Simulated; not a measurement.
# N4H8MnCl2, r2SCAN: a self-consistent calculation at fixed positions

Program: an electronic-structure code (development build), plane waves with its own PAW datasets. The cell is a crystal's, with a point defect. It was generated, and needn't be a real material.

## Input

Lengths are in Å, energies in eV and positions fractional. Keys for the starting density, mixing and convergence are left out.

```yaml
crystal:
  lattice:
    - [4.573825, 4.035461, 0.000357]
    - [4.572172, -4.033587, -8.1e-05]
    - [1.154657, 1.0e-05, -4.166258]
  atoms:
    - { symbol: "N", position: [0.246837, 0.845063, 0.596838] }
    - { symbol: H, position: [0.143908, 0.735488, 0.403554] }
    - { symbol: "N", position: [0.744394, 0.14539, 0.391356] }
    - { symbol: "N", position: [0.853872, 0.24199, 0.608568] }
    - { symbol: "N", position: [0.31798, 0.994313, 0.457798] }
    - { symbol: H, position: [0.014792, 0.669386, 0.539675] }
    - { symbol: H, position: [0.661501, 0.998411, 0.516342] }
    - { symbol: H, position: [0.996729, 0.347195, 0.492149] }
    - { symbol: Mn, position: [0.991641, 0.990656, 0.018281] }
    - { symbol: Cl, position: [0.290377, 0.273509, 0.991686] }
    - { symbol: Cl, position: [0.712258, 0.713135, 0.00062] }
    - { symbol: H, position: [0.374886, 0.735717, 0.686949] }
    - { symbol: H, position: [0.264253, 0.637058, 0.280454] }
    - { symbol: H, position: [0.642727, 0.261134, 0.286643] }
    - { symbol: H, position: [0.724844, 0.358121, 0.694656] }
kpoints:
  mp_grid: { grid: [3, 3, 4], shift: [0.5, 0.5, 0.0] }
magnetization:
  spin_polarized: false
scf:
  occupations: { method: fermi_dirac, width: 0.0667 }
  lower_state_search: "off"
hamiltonian:
  pseudopotentials: { kind: paw }
  xc: r2scan
basis:
  ecutwfc: 500
```

## Result

- Free energy: -7730.7138 eV per cell, -515.3809 eV per atom (its zero depends on the PAW datasets)
- Energy extrapolated to zero smearing: -7730.6725 eV per cell
- Valence electrons: 57
- k-points at the start of the run: 19
- Spin: not polarised

Electrons near each atom are the smooth valence density's integral over a sphere (radii in Å: N 1.02, H 0.66, Mn 1.40, Cl 1.28). The spheres may overlap, only waves up to 11 Å⁻¹ are summed, and the values aren't ionic charges.

| Atom | Electrons |
|---|---|
| N 1 | 6.11 |
| H 2 | 0.77 |
| N 3 | 5.38 |
| N 4 | 5.26 |
| N 5 | 5.75 |
| H 6 | 0.60 |
| H 7 | 0.85 |
| H 8 | 0.77 |
| Mn 9 | 13.97 |
| Cl 10 | 6.18 |
| Cl 11 | 6.17 |
| H 12 | 0.86 |
| H 13 | 0.60 |
| H 14 | 1.02 |
| H 15 | 0.90 |

Long-wave Fourier components of the smooth valence density, as its integral over the cell times exp(-iG·r), in electrons:

| h k l | d, Å | Re | Im |
|---|---|---|---|
| 1 0 0 | 5.953 | 11.8 | 0.30 |
| 0 1 0 | 5.950 | 19.6 | -2.68 |
| 1 1 0 | 4.407 | 13.1 | -3.15 |
| 0 0 1 | 4.166 | 5.15 | -0.30 |
| 1 -1 0 | 4.035 | 6.63 | -1.09 |
| 1 0 1 | 3.745 | 9.37 | 2.19 |
| 0 1 1 | 3.745 | 1.92 | 0.18 |
| 1 1 1 | 3.535 | 2.13 | 5.03 |
| 1 0 -1 | 3.156 | 6.46 | 1.03 |
| 0 1 -1 | 3.156 | 3.70 | 4.49 |
| 2 0 0 | 2.976 | -5.96 | 5.42 |
| 0 2 0 | 2.975 | -0.23 | -0.12 |
| 1 -1 -1 | 2.898 | 25.6 | 2.41 |
| 1 -1 1 | 2.898 | 26.1 | -0.88 |

This state isn't known to be the ground state.
